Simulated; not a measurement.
# B8Os6Sc2, PBE: a self-consistent calculation at fixed positions

Program: an electronic-structure code (development build), plane waves with its own PAW datasets. The cell is disordered. It was generated, and needn't be a real material.

## Input

Lengths are in Å, energies in eV and positions fractional. Keys for the starting density, mixing and convergence are left out.

```yaml
crystal:
  lattice:
    - [4.433852, 0.404667, 3.102635]
    - [-0.481165, 6.82152, -1.112755]
    - [-1.345072, -0.199491, 5.132121]
  atoms:
    - { symbol: B, position: [0.074811, 0.657816, 0.20302] }
    - { symbol: B, position: [0.786713, 0.672794, 0.830774] }
    - { symbol: Os, position: [0.27477, 0.201962, 0.646671] }
    - { symbol: Os, position: [0.815669, 0.337769, 0.859856] }
    - { symbol: Os, position: [0.173379, 0.405708, 0.342038] }
    - { symbol: Os, position: [0.415858, 0.516573, 0.888963] }
    - { symbol: B, position: [0.576305, 0.395968, 0.427092] }
    - { symbol: B, position: [0.10422, 0.569615, 0.747769] }
    - { symbol: Sc, position: [0.776292, 0.095885, 0.378595] }
    - { symbol: Sc, position: [0.184642, 0.900215, 0.926537] }
    - { symbol: B, position: [0.404407, 0.203523, 0.992351] }
    - { symbol: B, position: [0.159472, 0.965462, 0.38052] }
    - { symbol: B, position: [0.75747, 0.723743, 0.505796] }
    - { symbol: B, position: [0.122806, 0.743463, 0.525705] }
    - { symbol: Os, position: [0.69941, 0.980528, 0.892226] }
    - { symbol: Os, position: [0.526493, 0.759965, 0.253268] }
kpoints:
  mp_grid: { grid: [4, 3, 4], shift: [0.5, 0.5, 0.5] }
magnetization:
  spin_polarized: false
scf:
  occupations: { method: fermi_dirac }
  lower_state_search: "off"
hamiltonian:
  pseudopotentials: { kind: paw }
  xc: pbe
basis:
  ecutwfc: 420
```

## Result

- Free energy: -73817.0627 eV per cell, -4613.5664 eV per atom (its zero depends on the PAW datasets)
- Energy extrapolated to zero smearing: -73816.8763 eV per cell
- Valence electrons: 142
- k-points at the start of the run: 24
- Spin: not polarised

Electrons near each atom are the smooth valence density's integral over a sphere (radii in Å: B 1.15, Os 1.40, Sc 1.40). The spheres may overlap, only waves up to 11 Å⁻¹ are summed, and the values aren't ionic charges.

| Atom | Electrons |
|---|---|
| B 1 | 3.07 |
| B 2 | 3.37 |
| Os 3 | 15.34 |
| Os 4 | 15.13 |
| Os 5 | 15.25 |
| Os 6 | 15.54 |
| B 7 | 2.66 |
| B 8 | 3.41 |
| Sc 9 | 9.99 |
| Sc 10 | 10.13 |
| B 11 | 3.15 |
| B 12 | 2.94 |
| B 13 | 2.88 |
| B 14 | 3.34 |
| Os 15 | 15.21 |
| Os 16 | 15.17 |

Long-wave Fourier components of the smooth valence density, as its integral over the cell times exp(-iG·r), in electrons:

| h k l | d, Å | Re | Im |
|---|---|---|---|
| 0 1 0 | 6.821 | -2.51 | -8.92 |
| 1 0 0 | 5.097 | -10.5 | -5.64 |
| 0 0 1 | 4.924 | 10.4 | 10.7 |
| 1 0 1 | 4.345 | -11.4 | 12.5 |
| 0 1 -1 | 4.333 | -14.2 | 8.47 |
| 1 -1 0 | 4.116 | 3.87 | 25.1 |
| 1 1 0 | 4.051 | -1.63 | 4.58 |
| 1 -1 1 | 3.951 | 12.3 | 2.58 |
| 0 1 1 | 3.721 | 14.2 | 10.4 |
| 1 1 1 | 3.432 | 14.6 | 3.05 |
| 0 2 0 | 3.410 | 2.20 | 11.1 |
| 1 0 -1 | 3.064 | -5.60 | 7.22 |
| 0 2 -1 | 3.039 | 12.9 | 4.03 |
| 1 -2 1 | 2.910 | -4.05 | -6.00 |

This state isn't known to be the ground state.
